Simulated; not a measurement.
# HoMo2, r2SCAN +U: a self-consistent calculation at fixed positions

Program: an electronic-structure code (development build), plane waves with its own PAW datasets. The cell is a known structure type with other elements put in, at an estimated volume. It was generated, and needn't be a real material.

## Input

Lengths are in Å, energies in eV and positions fractional. Keys for the starting density, mixing and convergence are left out.

```yaml
crystal:
  lattice:
    - [0.0, 3.04906852, 3.04906852]
    - [3.04906852, 0.0, 3.04906852]
    - [3.04906852, 3.04906852, 0.0]
  atoms:
    - { symbol: Ho, position: [0.0, 0.0, 0.0] }
    - { symbol: Mo, position: [0.25, 0.25, 0.25] }
    - { symbol: Mo, position: [0.75, 0.75, 0.75] }
kpoints:
  mp_grid: { grid: [5, 5, 5], shift: [0.0, 0.0, 0.0] }
magnetization:
  spin_polarized: false
scf:
  occupations: { method: gaussian, width: 0.0715 }
hamiltonian:
  pseudopotentials: { kind: paw }
  xc: r2scan
  hubbard:
    projectors: all-electron-ortho-atomic
    sites: [{ species: Mo, l: d, u_eff: 3.27 }]
basis:
  ecutwfc: 500
```

## Result

- Free energy: -21249.7640 eV per cell, -7083.2547 eV per atom (its zero depends on the PAW datasets)
- Energy extrapolated to zero smearing: -21249.7461 eV per cell
- Valence electrons: 49
- k-points at the start of the run: 63 (the crystal's symmetry wasn't imposed)
- Spin: not polarised

Electrons near each atom are the smooth valence density's integral over a sphere (radii in Å: Ho 1.40, Mo 1.40). The spheres may overlap, only waves up to 11 Å⁻¹ are summed, and the values aren't ionic charges.

| Atom | Electrons |
|---|---|
| Ho 1 | 19.90 |
| Mo 2 | 12.80 |
| Mo 3 | 12.80 |

Eigenvalues of the Hubbard occupation matrices (for one spin):

- Mo 2 4d: 0.50 0.50 0.50 0.55 0.55
- Mo 3 4d: 0.50 0.50 0.50 0.55 0.55

Long-wave Fourier components of the smooth valence density, as its integral over the cell times exp(-iG·r), in electrons:

| h k l | d, Å | Re | Im |
|---|---|---|---|
| 0 0 1 | 3.521 | 15.0 | 0.00 |
| 0 1 0 | 3.521 | 15.0 | 0.00 |
| 1 0 0 | 3.521 | 15.0 | 0.00 |
| 1 1 1 | 3.521 | 15.0 | 0.00 |
| 0 1 1 | 3.049 | -1.92 | 0.00 |
| 1 0 1 | 3.049 | -1.92 | 0.00 |
| 1 1 0 | 3.049 | -1.92 | 0.00 |
| 0 1 -1 | 2.156 | 20.1 | 0.00 |
| 1 0 -1 | 2.156 | 20.1 | 0.00 |
| 1 1 2 | 2.156 | 20.1 | 0.00 |
| 1 2 1 | 2.156 | 20.1 | 0.00 |
| 1 -1 0 | 2.156 | 20.1 | 0.00 |
| 2 1 1 | 2.156 | 20.1 | 0.00 |
| 0 1 2 | 1.839 | 8.19 | 0.00 |

This state isn't known to be the ground state.
